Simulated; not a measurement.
# ReO6MgSr2, a composed functional: a self-consistent calculation at fixed positions

Program: an electronic-structure code (development build), plane waves with its own PAW datasets. The cell matches entry 1532707 of the Crystallography Open Database, at 1.048 times its volume per atom.

## Input

Lengths are in Å, energies in eV and positions fractional. Keys for the starting density, mixing and convergence are left out.

```yaml
crystal:
  lattice:
    - [0.0, 5.658929, 0.0]
    - [5.658929, 0.0, 0.0]
    - [2.829465, 2.829465, -4.024271]
  atoms:
    - { symbol: Re, position: [0.0, 0.0, 0.0] }
    - { symbol: O, position: [0.2466, 0.2466, 0.0] }
    - { symbol: O, position: [0.2466, 0.7534, 0.0] }
    - { symbol: O, position: [0.7534, 0.7534, 0.0] }
    - { symbol: O, position: [0.7534, 0.2466, 0.0] }
    - { symbol: Mg, position: [0.5, 0.5, 0.0] }
    - { symbol: O, position: [0.2471, 0.2471, 0.5058] }
    - { symbol: O, position: [0.7529, 0.7529, 0.4942] }
    - { symbol: Sr, position: [0.75, 0.25, 0.5] }
    - { symbol: Sr, position: [0.25, 0.75, 0.5] }
kpoints:
  mp_grid: { grid: [4, 4, 5], shift: [0.5, 0.5, 0.0] }
magnetization:
  spin_polarized: false
scf:
  occupations: { method: fermi_dirac }
  lower_state_search: "off"
hamiltonian:
  pseudopotentials: { kind: paw }
  xc:
    exchange: { pbe: { weight: 1.0, kappa: 0.926, mu: 0.1937 } }
    correlation: pbe
basis:
  ecutwfc: 420
```

## Result

- Free energy: -23217.9716 eV per cell, -2321.7972 eV per atom (its zero depends on the PAW datasets)
- Energy extrapolated to zero smearing: -23217.8950 eV per cell
- Valence electrons: 81
- k-points at the start of the run: 26
- Spin: not polarised

Electrons near each atom are the smooth valence density's integral over a sphere (radii in Å: Re 1.40, O 0.95, Mg 1.40, Sr 1.40). The spheres may overlap, only waves up to 11 Å⁻¹ are summed, and the values aren't ionic charges.

| Atom | Electrons |
|---|---|
| Re 1 | 14.20 |
| O 2 | 5.70 |
| O 3 | 5.70 |
| O 4 | 5.70 |
| O 5 | 5.70 |
| Mg 6 | 9.94 |
| O 7 | 5.69 |
| O 8 | 5.69 |
| Sr 9 | 7.99 |
| Sr 10 | 7.99 |

Long-wave Fourier components of the smooth valence density, as the integral over the cell of the density times exp(-iG·r), in electrons:

| h k l | d, Å | Re | Im |
|---|---|---|---|
| 0 1 0 | 4.629 | 3.41 | 0.00 |
| 1 0 0 | 4.629 | 3.41 | 0.00 |
| 0 1 1 | 4.629 | 3.41 | 0.00 |
| 1 0 1 | 4.629 | 3.41 | 0.00 |
| 0 0 1 | 4.024 | 16.2 | 0.00 |
| 1 -1 0 | 4.002 | 16.2 | 0.00 |
| 1 1 1 | 4.002 | 16.2 | 0.00 |
| 1 1 0 | 2.837 | 14.4 | 0.00 |
| 1 1 2 | 2.837 | 14.4 | 0.00 |
| 1 -1 1 | 2.837 | 14.4 | 0.00 |
| 1 -1 -1 | 2.837 | 14.4 | 0.00 |
| 0 2 1 | 2.829 | 14.4 | 0.00 |
| 2 0 1 | 2.829 | 14.4 | 0.00 |
| 0 1 2 | 2.424 | -0.34 | 0.00 |

This state isn't known to be the ground state.
